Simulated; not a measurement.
# F6AsK, r2SCAN: a self-consistent calculation at fixed positions

Program: an electronic-structure code (development build), plane waves with its own PAW datasets. The cell is strained, with displaced atoms. It was generated, and needn't be a real material.

## Input

Lengths are in Å, energies in eV and positions fractional. Keys for the starting density, mixing and convergence are left out.

```yaml
crystal:
  lattice:
    - [3.527464, 2.230505, 2.225683]
    - [-3.711125, 2.246611, 2.491455]
    - [-0.077882, -4.414126, 2.303136]
  atoms:
    - { symbol: F, position: [0.270165, 0.264695, 0.924151] }
    - { symbol: F, position: [0.924456, 0.266407, 0.276369] }
    - { symbol: F, position: [0.272285, 0.922133, 0.273277] }
    - { symbol: F, position: [0.723158, 0.731857, 0.081395] }
    - { symbol: F, position: [0.084458, 0.726567, 0.729885] }
    - { symbol: F, position: [0.728432, 0.073564, 0.732289] }
    - { symbol: As, position: [0.005084, 0.997497, 0.002511] }
    - { symbol: K, position: [0.505071, 0.502066, 0.510399] }
kpoints:
  mp_grid: { grid: [4, 4, 4], shift: [0.0, 0.0, 0.0] }
magnetization:
  spin_polarized: false
scf:
  occupations: { method: fermi_dirac }
  lower_state_search: "off"
hamiltonian:
  pseudopotentials: { kind: paw }
  xc: r2scan
basis:
  ecutwfc: 500
```

## Result

- Free energy: -11268.1838 eV per cell, -1408.5230 eV per atom (its zero depends on the PAW datasets)
- Energy extrapolated to zero smearing: -11268.1838 eV per cell
- Valence electrons: 66
- k-points at the start of the run: 36
- Spin: not polarised

Electrons near each atom are the smooth valence density's integral over a sphere (radii in Å: F 0.96, As 1.40, K 1.40). The spheres may overlap, only waves up to 11 Å⁻¹ are summed, and the values aren't ionic charges.

| Atom | Electrons |
|---|---|
| F 1 | 6.69 |
| F 2 | 6.70 |
| F 3 | 6.75 |
| F 4 | 6.68 |
| F 5 | 6.69 |
| F 6 | 6.73 |
| As 7 | 15.54 |
| K 8 | 7.82 |

Long-wave Fourier components of the smooth valence density, as the integral over the cell of the density times exp(-iG·r), in electrons:

| h k l | d, Å | Re | Im |
|---|---|---|---|
| 0 1 0 | 4.889 | 13.7 | 0.38 |
| 0 0 1 | 4.783 | 13.0 | 0.12 |
| 1 0 0 | 4.573 | 12.7 | -0.49 |
| 0 1 -1 | 3.785 | 15.3 | 0.76 |
| 1 0 -1 | 3.774 | 14.4 | 0.01 |
| 1 -1 0 | 3.612 | 14.6 | -0.03 |
| 0 1 1 | 3.142 | 12.4 | -0.47 |
| 1 1 0 | 3.121 | 12.1 | -0.73 |
| 1 1 -1 | 3.025 | 15.7 | -0.10 |
| 1 0 1 | 2.977 | 11.6 | -0.91 |
| 1 -1 -1 | 2.951 | 15.6 | -0.03 |
| 1 -1 1 | 2.818 | 15.5 | -0.65 |
| 0 2 0 | 2.445 | -0.64 | -0.30 |
| 0 0 2 | 2.392 | -0.79 | -0.28 |

This state isn't known to be the ground state.
